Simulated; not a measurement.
# Pd2, RPBE: a self-consistent calculation at fixed positions

Program: an electronic-structure code (development build), plane waves with its own PAW datasets. The system is an isolated atom, molecule or cluster in a periodic box.

## Input

Lengths are in Å, energies in eV and positions fractional. Keys for the starting density, mixing and convergence are left out.

```yaml
crystal:
  lattice:
    - [14.133266, 0.0, 0.0]
    - [0.0, 13.114901, 0.0]
    - [0.0, 0.0, 9.777636]
  atoms:
    - { symbol: Pd, position: [0.551262, 0.458944, 0.134302] }
    - { symbol: Pd, position: [0.708776, 0.600469, 0.104623] }
kpoints:
  mp_grid: { grid: [1, 1, 1], shift: [0.0, 0.0, 0.0] }
magnetization:
  spin_polarized: false
scf:
  occupations: { method: fermi_dirac }
  lower_state_search: "off"
hamiltonian:
  pseudopotentials: { kind: paw }
  xc: rpbe
basis:
  ecutwfc: 420
```

## Result

- Free energy: -13955.8075 eV per cell, -6977.9037 eV per atom (its zero depends on the PAW datasets)
- Energy extrapolated to zero smearing: -13955.6508 eV per cell
- Valence electrons: 36
- k-points at the start of the run: 1
- Spin: not polarised

Electrons near each atom are the smooth valence density's integral over a sphere (radii in Å: Pd 1.40). The spheres may overlap, only waves up to 11 Å⁻¹ are summed, and the values aren't ionic charges.

| Atom | Electrons |
|---|---|
| Pd 1 | 16.92 |
| Pd 2 | 16.92 |

Long-wave Fourier components of the smooth valence density, as its integral over the cell times exp(-iG·r), in electrons:

| h k l | d, Å | Re | Im |
|---|---|---|---|
| 1 0 0 | 14.133 | -21.2 | 22.6 |
| 0 1 0 | 13.115 | -31.1 | 5.88 |
| 0 0 1 | 9.778 | 25.0 | -23.3 |
| 1 1 0 | 9.614 | 10.9 | -17.2 |
| 1 -1 0 | 9.614 | 27.7 | -20.2 |
| 1 0 1 | 8.041 | -0.10 | 31.0 |
| 1 0 -1 | 8.041 | -28.0 | 1.86 |
| 0 1 1 | 7.839 | -18.7 | 25.4 |
| 0 1 -1 | 7.839 | -24.4 | -15.4 |
| 2 0 0 | 7.067 | -1.15 | -18.2 |
| 1 1 1 | 6.855 | -3.99 | -21.5 |
| 1 1 -1 | 6.855 | 16.4 | -4.24 |
| 1 -1 1 | 6.855 | 6.19 | -32.2 |
| 1 -1 -1 | 6.855 | 32.3 | 3.90 |

This state isn't known to be the ground state.
